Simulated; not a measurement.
# Bi2S2, revPBE0: a self-consistent calculation at fixed positions

Program: an electronic-structure code (development build), plane waves with its own PAW datasets. The cell is a known structure type with other elements put in, at an estimated volume. It was generated, and needn't be a real material.

## Input

Lengths are in Å, energies in eV and positions fractional. Keys for the starting density, mixing and convergence are left out.

```yaml
crystal:
  lattice:
    - [3.034572, 2.877563, 0.0]
    - [3.034572, -2.877563, 0.0]
    - [1.044399, 0.0, -16.825193]
  atoms:
    - { symbol: Bi, position: [0.7213, 0.7213, 0.59435] }
    - { symbol: Bi, position: [0.2787, 0.2787, 0.40565] }
    - { symbol: S, position: [0.2379, 0.2379, 0.5655] }
    - { symbol: S, position: [0.7621, 0.7621, 0.4345] }
kpoints:
  mp_grid: { grid: [3, 3, 1], shift: [0, 0, 0] }
magnetization:
  spin_polarized: false
scf:
  occupations: { method: gaussian, width: 0.0695 }
hamiltonian:
  pseudopotentials: { kind: paw }
  xc: revpbe0
basis:
  ecutwfc: 420
```

## Result

The hybrid ran on the mesh above. Its free energy and density were then corrected to a 4×4×1 mesh, by adding the change that a revPBE run showed between the two meshes.

- Free energy: -26619.5590 eV per cell, -6654.8897 eV per atom (its zero depends on the PAW datasets)
- Valence electrons: 42
- k-points at the start of the run: 4
- Spin: not polarised

Electrons near each atom are the smooth valence density's integral over a sphere (radii in Å: Bi 1.40, S 1.32). The spheres may overlap, only waves up to 11 Å⁻¹ are summed, and the values aren't ionic charges.

| Atom | Electrons |
|---|---|
| Bi 1 | 12.61 |
| Bi 2 | 12.61 |
| S 3 | 5.20 |
| S 4 | 5.20 |

Long-wave Fourier components of the smooth valence density, as its integral over the cell times exp(-iG·r), in electrons:

| h k l | d, Å | Re | Im |
|---|---|---|---|
| 0 0 1 | 16.825 | -35.0 | 0.00 |
| 0 0 2 | 8.413 | 17.6 | 0.00 |
| 0 0 3 | 5.608 | 1.81 | 0.00 |
| 0 0 4 | 4.206 | -15.6 | 0.00 |
| 0 1 0 | 4.172 | -3.08 | 0.00 |
| 1 0 0 | 4.172 | -3.08 | 0.00 |
| 0 1 1 | 4.091 | -5.57 | 0.00 |
| 1 0 1 | 4.091 | -5.57 | 0.00 |
| 0 1 -1 | 4.010 | 10.4 | 0.00 |
| 1 0 -1 | 4.010 | 10.4 | 0.00 |
| 0 1 2 | 3.803 | 11.4 | 0.00 |
| 1 0 2 | 3.803 | 11.4 | 0.00 |
| 0 1 -2 | 3.676 | -13.0 | 0.00 |
| 1 0 -2 | 3.676 | -13.0 | 0.00 |

This state isn't known to be the ground state.
